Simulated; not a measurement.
# Pd2YbB2, PBE: a self-consistent calculation at fixed positions

Program: an electronic-structure code (development build), plane waves with its own PAW datasets. The cell is a known structure type with other elements put in, at an estimated volume. It was generated, and needn't be a real material.

## Input

Lengths are in Å, energies in eV and positions fractional. Keys for the starting density, mixing and convergence are left out.

```yaml
crystal:
  lattice:
    - [0.0, 3.745173, 0.0]
    - [3.745173, 0.0, 0.0]
    - [1.872586, 1.872586, -4.496395]
  atoms:
    - { symbol: Pd, position: [0.75, 0.25, 0.5] }
    - { symbol: Pd, position: [0.25, 0.75, 0.5] }
    - { symbol: Yb, position: [0.0, 0.0, 0.0] }
    - { symbol: B, position: [0.375, 0.375, 0.25] }
    - { symbol: B, position: [0.625, 0.625, 0.75] }
kpoints:
  mp_grid: { grid: [5, 5, 4], shift: [0.0, 0.0, 0.5] }
magnetization:
  spin_polarized: false
scf:
  occupations: { method: fermi_dirac, width: 0.0158 }
  lower_state_search: "off"
hamiltonian:
  pseudopotentials: { kind: paw }
  xc: pbe
basis:
  ecutwfc: 420
```

## Result

- Free energy: -28053.5167 eV per cell, -5610.7033 eV per atom (its zero depends on the PAW datasets)
- Energy extrapolated to zero smearing: -28053.5141 eV per cell
- Valence electrons: 66
- k-points at the start of the run: 30
- Spin: not polarised

Electrons near each atom are the smooth valence density's integral over a sphere (radii in Å: Pd 1.40, Yb 1.40, B 1.15). The spheres may overlap, only waves up to 11 Å⁻¹ are summed, and the values aren't ionic charges.

| Atom | Electrons |
|---|---|
| Pd 1 | 17.89 |
| Pd 2 | 17.89 |
| Yb 3 | 22.23 |
| B 4 | 2.87 |
| B 5 | 2.87 |

Long-wave Fourier components of the smooth valence density, as its integral over the cell times exp(-iG·r), in electrons:

| h k l | d, Å | Re | Im |
|---|---|---|---|
| 0 0 1 | 4.496 | -9.40 | 0.00 |
| 0 1 0 | 3.457 | 15.4 | 0.00 |
| 0 1 1 | 3.457 | 15.4 | 0.00 |
| 1 0 0 | 3.457 | 15.4 | 0.00 |
| 1 0 1 | 3.457 | 15.4 | 0.00 |
| 1 1 1 | 2.648 | -3.51 | 0.00 |
| 1 -1 0 | 2.648 | -3.51 | 0.00 |
| 0 1 2 | 2.340 | 14.9 | 0.00 |
| 1 0 2 | 2.340 | 14.9 | 0.00 |
| 0 1 -1 | 2.340 | 14.9 | 0.00 |
| 1 0 -1 | 2.340 | 14.9 | 0.00 |
| 1 1 2 | 2.282 | 31.1 | 0.00 |
| 1 1 0 | 2.282 | 31.1 | 0.00 |
| 1 -1 1 | 2.282 | 31.1 | 0.00 |

This state isn't known to be the ground state.
